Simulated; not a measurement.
# Ba2Ti2O6, r2SCAN: a self-consistent calculation at fixed positions

Program: an electronic-structure code (development build), plane waves with its own PAW datasets. The cell matches entry 1559964 of the Crystallography Open Database, at 0.962 times its volume per atom.

## Input

Lengths are in Å, energies in eV and positions fractional. Keys for the starting density, mixing and convergence are left out.

```yaml
crystal:
  lattice:
    - [3.93875622, 3.93875622, 0.0]
    - [3.93875622, -3.93875622, 0.0]
    - [0.0, 0.0, 3.97088431]
  atoms:
    - { symbol: Ba, position: [0.0, 0.0, 0.0] }
    - { symbol: Ba, position: [0.5, 0.5, 0.0] }
    - { symbol: Ti, position: [0.0, 0.5, 0.522] }
    - { symbol: Ti, position: [0.5, 0.0, 0.522] }
    - { symbol: O, position: [0.0, 0.5, 0.979] }
    - { symbol: O, position: [0.5, 0.0, 0.979] }
    - { symbol: O, position: [0.25, 0.25, 0.488] }
    - { symbol: O, position: [0.75, 0.75, 0.488] }
    - { symbol: O, position: [0.25, 0.75, 0.488] }
    - { symbol: O, position: [0.75, 0.25, 0.488] }
kpoints:
  mp_grid: { grid: [3, 3, 5], shift: [0.0, 0.0, 0.0] }
magnetization:
  spin_polarized: true
scf:
  occupations: { method: fermi_dirac }
hamiltonian:
  pseudopotentials: { kind: paw }
  xc: r2scan
basis:
  ecutwfc: 500
```

## Result

- Free energy: -20367.4848 eV per cell, -2036.7485 eV per atom (its zero depends on the PAW datasets)
- Energy extrapolated to zero smearing: -20367.4848 eV per cell
- Valence electrons: 80
- k-points at the start of the run: 9
- Spin: collinear, with every site's spin moment under 0.01 μB

Electrons near each atom are the smooth valence density's integral over a sphere (radii in Å: Ba 1.40, Ti 1.40, O 0.95). The spheres may overlap, only waves up to 11 Å⁻¹ are summed, and the values aren't ionic charges.

| Atom | Electrons |
|---|---|
| Ba 1 | 7.47 |
| Ba 2 | 7.47 |
| Ti 3 | 12.00 |
| Ti 4 | 12.00 |
| O 5 | 5.79 |
| O 6 | 5.79 |
| O 7 | 5.77 |
| O 8 | 5.77 |
| O 9 | 5.77 |
| O 10 | 5.77 |

Long-wave Fourier components of the smooth valence density, as its integral over the cell times exp(-iG·r), in electrons:

| h k l | d, Å | Re | Im |
|---|---|---|---|
| 0 0 1 | 3.971 | -17.0 | 2.22 |
| 1 1 0 | 3.939 | -17.0 | 0.00 |
| 1 -1 0 | 3.939 | -17.0 | 0.00 |
| 1 1 1 | 2.796 | 10.7 | -3.06 |
| 1 1 -1 | 2.796 | 10.7 | 3.06 |
| 1 -1 1 | 2.796 | 10.7 | -3.06 |
| 1 -1 -1 | 2.796 | 10.7 | 3.06 |
| 2 0 0 | 2.785 | 10.7 | 0.00 |
| 0 2 0 | 2.785 | 10.7 | 0.00 |
| 2 0 1 | 2.280 | 13.9 | 3.63 |
| 2 0 -1 | 2.280 | 13.9 | -3.63 |
| 0 2 1 | 2.280 | 13.9 | 3.63 |
| 0 2 -1 | 2.280 | 13.9 | -3.63 |
| 0 0 2 | 1.985 | 28.6 | 0.91 |

This state isn't known to be the ground state.
